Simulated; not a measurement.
# F8Ni2BaP2, LDA: a self-consistent calculation at fixed positions

Program: an electronic-structure code (development build), plane waves with its own PAW datasets. The cell is a known structure type with other elements put in, at an estimated volume. It was generated, and needn't be a real material.

## Input

Lengths are in Å, energies in eV and positions fractional. Keys for the starting density, mixing and convergence are left out.

```yaml
crystal:
  lattice:
    - [2.549673, 4.416161, 0.0]
    - [-2.549673, 4.416161, 0.0]
    - [0.0, -2.944108, 8.241468]
  atoms:
    - { symbol: F, position: [0.56087, 0.24037, 0.65541] }
    - { symbol: F, position: [0.85417, 0.56087, 0.65541] }
    - { symbol: F, position: [0.24037, 0.85417, 0.65541] }
    - { symbol: F, position: [0.43913, 0.75963, 0.34459] }
    - { symbol: F, position: [0.14583, 0.43913, 0.34459] }
    - { symbol: F, position: [0.75963, 0.14583, 0.34459] }
    - { symbol: Ni, position: [0.16894, 0.16894, 0.50682] }
    - { symbol: Ni, position: [0.83106, 0.83106, 0.49318] }
    - { symbol: Ba, position: [0.0, 0.0, 0.0] }
    - { symbol: P, position: [0.57333, 0.57343, 0.72009] }
    - { symbol: P, position: [0.42667, 0.42657, 0.27991] }
    - { symbol: F, position: [0.63793, 0.63803, 0.91389] }
    - { symbol: F, position: [0.36207, 0.36197, 0.08611] }
kpoints:
  mp_grid: { grid: [4, 4, 3], shift: [0.0, 0.0, 0.0] }
magnetization:
  spin_polarized: false
scf:
  occupations: { method: gaussian, width: 0.055 }
  lower_state_search: "off"
hamiltonian:
  pseudopotentials: { kind: paw }
  xc: lda
basis:
  ecutwfc: 420
```

## Result

- Free energy: -25116.5870 eV per cell, -1932.0452 eV per atom (its zero depends on the PAW datasets)
- Energy extrapolated to zero smearing: -25116.5782 eV per cell
- Valence electrons: 112
- k-points at the start of the run: 26
- Spin: not polarised

Electrons near each atom are the smooth valence density's integral over a sphere (radii in Å: F 0.96, Ni 1.38, Ba 1.40, P 1.39). The spheres may overlap, only waves up to 11 Å⁻¹ are summed, and the values aren't ionic charges.

| Atom | Electrons |
|---|---|
| F 1 | 6.77 |
| F 2 | 6.77 |
| F 3 | 6.77 |
| F 4 | 6.77 |
| F 5 | 6.77 |
| F 6 | 6.77 |
| Ni 7 | 17.46 |
| Ni 8 | 17.46 |
| Ba 9 | 7.34 |
| P 10 | 8.14 |
| P 11 | 8.14 |
| F 12 | 6.80 |
| F 13 | 6.80 |

Long-wave Fourier components of the smooth valence density, as its integral over the cell times exp(-iG·r), in electrons:

| h k l | d, Å | Re | Im |
|---|---|---|---|
| 0 0 1 | 8.242 | -38.9 | 0.00 |
| 0 1 0 | 4.347 | 4.70 | 0.00 |
| 1 0 0 | 4.347 | 4.69 | 0.00 |
| 1 1 -1 | 4.347 | 4.69 | 0.00 |
| 0 1 -1 | 4.159 | -6.22 | 0.00 |
| 1 0 -1 | 4.159 | -6.23 | 0.00 |
| 1 1 0 | 4.159 | -6.23 | 0.00 |
| 0 0 2 | 4.121 | 23.1 | 0.00 |
| 0 1 1 | 3.593 | -20.9 | 0.00 |
| 1 0 1 | 3.593 | -20.9 | 0.00 |
| 1 1 -2 | 3.593 | -20.9 | 0.00 |
| 0 1 -2 | 3.294 | 26.0 | 0.00 |
| 1 0 -2 | 3.294 | 26.0 | 0.00 |
| 1 1 1 | 3.294 | 26.0 | 0.00 |

This state isn't known to be the ground state.
